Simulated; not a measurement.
# Ru2Al2, a composed functional: a self-consistent calculation at fixed positions

Program: an electronic-structure code (development build), plane waves with its own PAW datasets. The cell is a slab in vacuum. It was generated, and needn't be a real material.

## Input

Lengths are in Å, energies in eV and positions fractional. Keys for the starting density, mixing and convergence are left out.

```yaml
crystal:
  lattice:
    - [3.098199, 0.0, 0.0]
    - [0.013049, 3.040236, 0.0]
    - [0.0, 0.0, 15.976027]
  atoms:
    - { symbol: Ru, position: [0.632167, 0.507871, 0.040465] }
    - { symbol: Ru, position: [0.411371, 0.537085, 0.236938] }
    - { symbol: Al, position: [0.016359, 0.01583, 0.134118] }
    - { symbol: Al, position: [0.927616, 0.947549, 0.319761] }
kpoints:
  mp_grid: { grid: [6, 6, 1], shift: [0.0, 0.0, 0.0] }
magnetization:
  spin_polarized: false
scf:
  occupations: { method: methfessel_paxton, width: 0.1434 }
  lower_state_search: "off"
hamiltonian:
  pseudopotentials: { kind: paw }
  xc: { exchange: b88, correlation: pbe }
basis:
  ecutwfc: 420
```

## Result

- Free energy: -12869.0746 eV per cell, -3217.2686 eV per atom (its zero depends on the PAW datasets)
- Energy extrapolated to zero smearing: -12869.0742 eV per cell
- Valence electrons: 38
- k-points at the start of the run: 20
- Spin: not polarised

Electrons near each atom are the smooth valence density's integral over a sphere (radii in Å: Ru 1.40, Al 1.40). The spheres may overlap, only waves up to 11 Å⁻¹ are summed, and the values aren't ionic charges.

| Atom | Electrons |
|---|---|
| Ru 1 | 14.94 |
| Ru 2 | 15.35 |
| Al 3 | 2.49 |
| Al 4 | 2.28 |

Long-wave Fourier components of the smooth valence density, as its integral over the cell times exp(-iG·r), in electrons:

| h k l | d, Å | Re | Im |
|---|---|---|---|
| 0 0 1 | 15.976 | 17.2 | -24.3 |
| 0 0 2 | 7.988 | -3.56 | -10.2 |
| 0 0 3 | 5.325 | 6.70 | 3.23 |
| 0 0 4 | 3.994 | 16.2 | -7.38 |
| 0 0 5 | 3.195 | 5.96 | -18.4 |
| 1 0 0 | 3.098 | -14.1 | 2.13 |
| 1 0 1 | 3.042 | -9.95 | 15.7 |
| 1 0 -1 | 3.042 | -3.53 | -2.73 |
| 0 1 0 | 3.040 | -18.3 | 2.92 |
| 0 1 1 | 2.987 | -7.24 | 11.6 |
| 0 1 -1 | 2.987 | -12.3 | -10.6 |
| 1 0 2 | 2.889 | 4.61 | 14.9 |
| 1 0 -2 | 2.889 | -0.46 | 6.64 |
| 0 1 2 | 2.841 | 1.02 | 3.90 |

This state isn't known to be the ground state.
